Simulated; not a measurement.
# Ir2Pd2As2, a composed functional: a self-consistent calculation at fixed positions

Program: an electronic-structure code (development build), plane waves with its own PAW datasets. The cell is a known structure type with other elements put in, then strained and with its atoms displaced. It was generated, and needn't be a real material.

## Input

Lengths are in Å, energies in eV and positions fractional. Keys for the starting density, mixing and convergence are left out.

```yaml
crystal:
  lattice:
    - [3.787482, 0.064964, 0.000695]
    - [0.064964, 3.684299, -0.06048]
    - [0.001206, -0.104905, 6.413647]
  atoms:
    - { symbol: Ir, position: [0.751932, 0.238398, 0.005036] }
    - { symbol: Ir, position: [0.255198, 0.721081, 0.008016] }
    - { symbol: Pd, position: [0.259469, 0.253038, 0.37087] }
    - { symbol: Pd, position: [0.742073, 0.752571, 0.645805] }
    - { symbol: As, position: [0.245886, 0.242397, 0.749498] }
    - { symbol: As, position: [0.747653, 0.753953, 0.241934] }
kpoints:
  mp_grid: { grid: [5, 5, 3], shift: [0.0, 0.0, 0.5] }
magnetization:
  spin_polarized: false
scf:
  occupations: { method: fermi_dirac }
  lower_state_search: "off"
hamiltonian:
  pseudopotentials: { kind: paw }
  xc: { exchange: slater, correlation: lda }
basis:
  ecutwfc: 420
```

## Result

- Free energy: -46563.9983 eV per cell, -7760.6664 eV per atom (its zero depends on the PAW datasets)
- Energy extrapolated to zero smearing: -46563.9787 eV per cell
- Valence electrons: 100
- k-points at the start of the run: 38
- Spin: not polarised

Electrons near each atom are the smooth valence density's integral over a sphere (radii in Å: Ir 1.40, Pd 1.40, As 1.40). The spheres may overlap, only waves up to 11 Å⁻¹ are summed, and the values aren't ionic charges.

| Atom | Electrons |
|---|---|
| Ir 1 | 16.52 |
| Ir 2 | 16.52 |
| Pd 3 | 17.33 |
| Pd 4 | 17.32 |
| As 5 | 14.63 |
| As 6 | 14.78 |

Long-wave Fourier components of the smooth valence density, as its integral over the cell times exp(-iG·r), in electrons:

| h k l | d, Å | Re | Im |
|---|---|---|---|
| 0 0 1 | 6.411 | 9.51 | -0.11 |
| 1 0 0 | 3.786 | -1.61 | 0.02 |
| 0 1 0 | 3.681 | -0.51 | -0.15 |
| 1 0 1 | 3.262 | 2.74 | 2.05 |
| 1 0 -1 | 3.258 | -1.42 | 1.08 |
| 0 1 -1 | 3.239 | -3.55 | 0.74 |
| 0 0 2 | 3.205 | -3.45 | -2.47 |
| 0 1 1 | 3.148 | 1.36 | 2.00 |
| 1 1 0 | 2.686 | -22.0 | 1.76 |
| 1 -1 0 | 2.594 | 21.7 | 2.98 |
| 1 1 -1 | 2.498 | 26.8 | 2.71 |
| 0 1 -2 | 2.458 | -21.6 | -1.87 |
| 1 1 1 | 2.458 | 29.4 | 0.03 |
| 1 0 2 | 2.448 | 19.4 | -2.03 |

This state isn't known to be the ground state.
